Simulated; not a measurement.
# Ca2Ge2, PBE: a self-consistent calculation at fixed positions

Program: an electronic-structure code (development build), plane waves with its own PAW datasets. The cell is a known structure type with other elements put in, then strained and with its atoms displaced. It was generated, and needn't be a real material.

## Input

Lengths are in Å, energies in eV and positions fractional. Keys for the starting density, mixing and convergence are left out.

```yaml
crystal:
  lattice:
    - [4.617763, 0.007367, 0.014046]
    - [2.300242, -5.387952, -0.015641]
    - [-0.011749, -0.016163, -3.837061]
  atoms:
    - { symbol: Ca, position: [0.359216, 0.274948, 0.773212] }
    - { symbol: Ca, position: [0.664914, 0.706465, 0.241346] }
    - { symbol: Ge, position: [0.036733, 0.894294, 0.760208] }
    - { symbol: Ge, position: [0.96201, 0.132178, 0.187447] }
kpoints:
  mp_grid: { grid: [4, 4, 5], shift: [0.0, 0.5, 0.5] }
magnetization:
  spin_polarized: false
scf:
  occupations: { method: fermi_dirac, width: 0.0305 }
  lower_state_search: "off"
hamiltonian:
  pseudopotentials: { kind: paw }
  xc: pbe
basis:
  ecutwfc: 420
```

## Result

- Free energy: -12224.9868 eV per cell, -3056.2467 eV per atom (its zero depends on the PAW datasets)
- Energy extrapolated to zero smearing: -12224.9841 eV per cell
- Valence electrons: 48
- k-points at the start of the run: 40
- Spin: not polarised

Electrons near each atom are the smooth valence density's integral over a sphere (radii in Å: Ca 1.40, Ge 1.40). The spheres may overlap, only waves up to 11 Å⁻¹ are summed, and the values aren't ionic charges.

| Atom | Electrons |
|---|---|
| Ca 1 | 8.54 |
| Ca 2 | 8.48 |
| Ge 3 | 13.35 |
| Ge 4 | 13.39 |

Long-wave Fourier components of the smooth valence density, as its integral over the cell times exp(-iG·r), in electrons:

| h k l | d, Å | Re | Im |
|---|---|---|---|
| 0 1 0 | 5.391 | 14.6 | -1.71 |
| 1 0 0 | 4.250 | 14.0 | 0.70 |
| 1 1 0 | 4.240 | 10.2 | -1.40 |
| 0 0 1 | 3.837 | 6.29 | 0.77 |
| 0 1 1 | 3.139 | 0.98 | -0.68 |
| 0 1 -1 | 3.114 | 4.69 | -5.29 |
| 1 0 -1 | 2.861 | -9.50 | 0.32 |
| 1 1 -1 | 2.848 | 19.6 | -2.90 |
| 1 1 1 | 2.842 | -13.8 | 0.07 |
| 1 -1 0 | 2.841 | 20.2 | -0.41 |
| 1 0 1 | 2.835 | 16.4 | 0.43 |
| 1 2 0 | 2.832 | 14.7 | -0.53 |
| 0 2 0 | 2.696 | -8.08 | -1.30 |
| 2 1 0 | 2.309 | 24.0 | -1.97 |

This state isn't known to be the ground state.
